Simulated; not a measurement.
# TmPd3Si, PBE: a self-consistent calculation at fixed positions

Program: an electronic-structure code (development build), plane waves with its own PAW datasets. The cell is a known structure type with other elements put in, then strained and with its atoms displaced. It was generated, and needn't be a real material.

## Input

Lengths are in Å, energies in eV and positions fractional. Keys for the starting density, mixing and convergence are left out.

```yaml
crystal:
  lattice:
    - [4.280787, -0.083081, -0.050645]
    - [-0.083081, 4.395438, 0.162299]
    - [-0.050645, 0.162299, 4.159684]
  atoms:
    - { symbol: Tm, position: [0.012823, 0.003539, 0.003291] }
    - { symbol: Pd, position: [0.00578, 0.50162, 0.500544] }
    - { symbol: Pd, position: [0.49215, 0.006732, 0.495876] }
    - { symbol: Pd, position: [0.507287, 0.517329, 0.986427] }
    - { symbol: Si, position: [0.493408, 0.512147, 0.524095] }
kpoints:
  mp_grid: { grid: [4, 4, 4], shift: [0.0, 0.0, 0.5] }
magnetization:
  spin_polarized: false
scf:
  occupations: { method: fermi_dirac }
  lower_state_search: "off"
hamiltonian:
  pseudopotentials: { kind: paw }
  xc: pbe
basis:
  ecutwfc: 420
```

## Result

- Free energy: -34466.2235 eV per cell, -6893.2447 eV per atom (its zero depends on the PAW datasets)
- Energy extrapolated to zero smearing: -34465.9908 eV per cell
- Valence electrons: 81
- k-points at the start of the run: 32
- Spin: not polarised

Electrons near each atom are the smooth valence density's integral over a sphere (radii in Å: Tm 1.40, Pd 1.40, Si 1.40). The spheres may overlap, only waves up to 11 Å⁻¹ are summed, and the values aren't ionic charges.

| Atom | Electrons |
|---|---|
| Tm 1 | 20.93 |
| Pd 2 | 17.78 |
| Pd 3 | 17.71 |
| Pd 4 | 17.91 |
| Si 5 | 6.06 |

Long-wave Fourier components of the smooth valence density, as its integral over the cell times exp(-iG·r), in electrons:

| h k l | d, Å | Re | Im |
|---|---|---|---|
| 0 1 0 | 4.383 | 2.07 | 0.87 |
| 1 0 0 | 4.278 | 2.00 | -2.18 |
| 0 0 1 | 4.150 | 2.06 | 0.86 |
| 0 1 1 | 3.134 | 5.30 | -0.71 |
| 1 -1 0 | 3.120 | 5.32 | -0.81 |
| 1 0 -1 | 3.012 | 5.28 | 1.52 |
| 1 1 0 | 3.006 | 5.00 | -3.00 |
| 1 0 1 | 2.947 | 5.05 | -0.86 |
| 0 1 -1 | 2.907 | 5.36 | 2.99 |
| 1 -1 -1 | 2.581 | 44.2 | -0.57 |
| 1 1 1 | 2.478 | 42.5 | -2.42 |
| 1 -1 1 | 2.414 | 41.4 | 1.19 |
| 1 1 -1 | 2.394 | 40.9 | -4.02 |
| 0 2 0 | 2.192 | 37.8 | -3.29 |

This state isn't known to be the ground state.
